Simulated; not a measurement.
# Ag4Br4, r2SCAN: a self-consistent calculation at fixed positions

Program: an electronic-structure code (development build), plane waves with its own PAW datasets. The cell is a known structure type with other elements put in, at an estimated volume. It was generated, and needn't be a real material.

## Input

Lengths are in Å, energies in eV and positions fractional. Keys for the starting density, mixing and convergence are left out.

```yaml
crystal:
  lattice:
    - [4.27157, 0.0, 0.0]
    - [-2.135785, 3.699289, 0.0]
    - [0.0, 0.0, 13.962335]
  atoms:
    - { symbol: Ag, position: [0.0, 0.0, 0.25] }
    - { symbol: Ag, position: [0.0, 0.0, 0.75] }
    - { symbol: Ag, position: [0.3333, 0.6667, 0.0] }
    - { symbol: Ag, position: [0.6666, 0.3333, 0.5] }
    - { symbol: Br, position: [0.3333, 0.6667, 0.8116] }
    - { symbol: Br, position: [0.6666, 0.3333, 0.3116] }
    - { symbol: Br, position: [0.0, 0.0, 0.4384] }
    - { symbol: Br, position: [0.0, 0.0, 0.9384] }
kpoints:
  mp_grid: { grid: [5, 5, 2], shift: [0.0, 0.0, 0.0] }
magnetization:
  spin_polarized: false
scf:
  occupations: { method: fermi_dirac }
  lower_state_search: "off"
hamiltonian:
  pseudopotentials: { kind: paw }
  xc: r2scan
basis:
  ecutwfc: 500
```

## Result

- Free energy: -41585.9692 eV per cell, -5198.2462 eV per atom (its zero depends on the PAW datasets)
- Energy extrapolated to zero smearing: -41585.9686 eV per cell
- Valence electrons: 104
- k-points at the start of the run: 18
- Spin: not polarised

Electrons near each atom are the smooth valence density's integral over a sphere (radii in Å: Ag 1.40, Br 1.40). The spheres may overlap, only waves up to 11 Å⁻¹ are summed, and the values aren't ionic charges.

| Atom | Electrons |
|---|---|
| Ag 1 | 18.03 |
| Ag 2 | 18.03 |
| Ag 3 | 18.03 |
| Ag 4 | 18.03 |
| Br 5 | 6.27 |
| Br 6 | 6.27 |
| Br 7 | 6.27 |
| Br 8 | 6.27 |

Long-wave Fourier components of the smooth valence density, as the integral over the cell of the density times exp(-iG·r), in electrons:

| h k l | d, Å | Re | Im |
|---|---|---|---|
| 0 0 2 | 6.981 | 0.00 | 16.7 |
| 0 1 0 | 3.699 | 18.3 | 0.00 |
| 1 0 0 | 3.699 | 18.3 | 0.00 |
| 1 -1 0 | 3.699 | 18.3 | 0.00 |
| 0 1 1 | 3.576 | -6.06 | 26.8 |
| 0 1 -1 | 3.576 | 6.06 | 26.8 |
| 1 0 1 | 3.576 | 6.07 | -26.8 |
| 1 0 -1 | 3.576 | -6.05 | -26.8 |
| 1 -1 1 | 3.576 | -6.07 | 26.8 |
| 1 -1 -1 | 3.576 | 6.05 | 26.8 |
| 0 0 4 | 3.491 | 56.4 | -0.01 |
| 0 1 2 | 3.269 | -33.0 | 2.31 |
| 0 1 -2 | 3.269 | -33.0 | -2.31 |
| 1 0 2 | 3.269 | -33.0 | 2.30 |

This state isn't known to be the ground state.
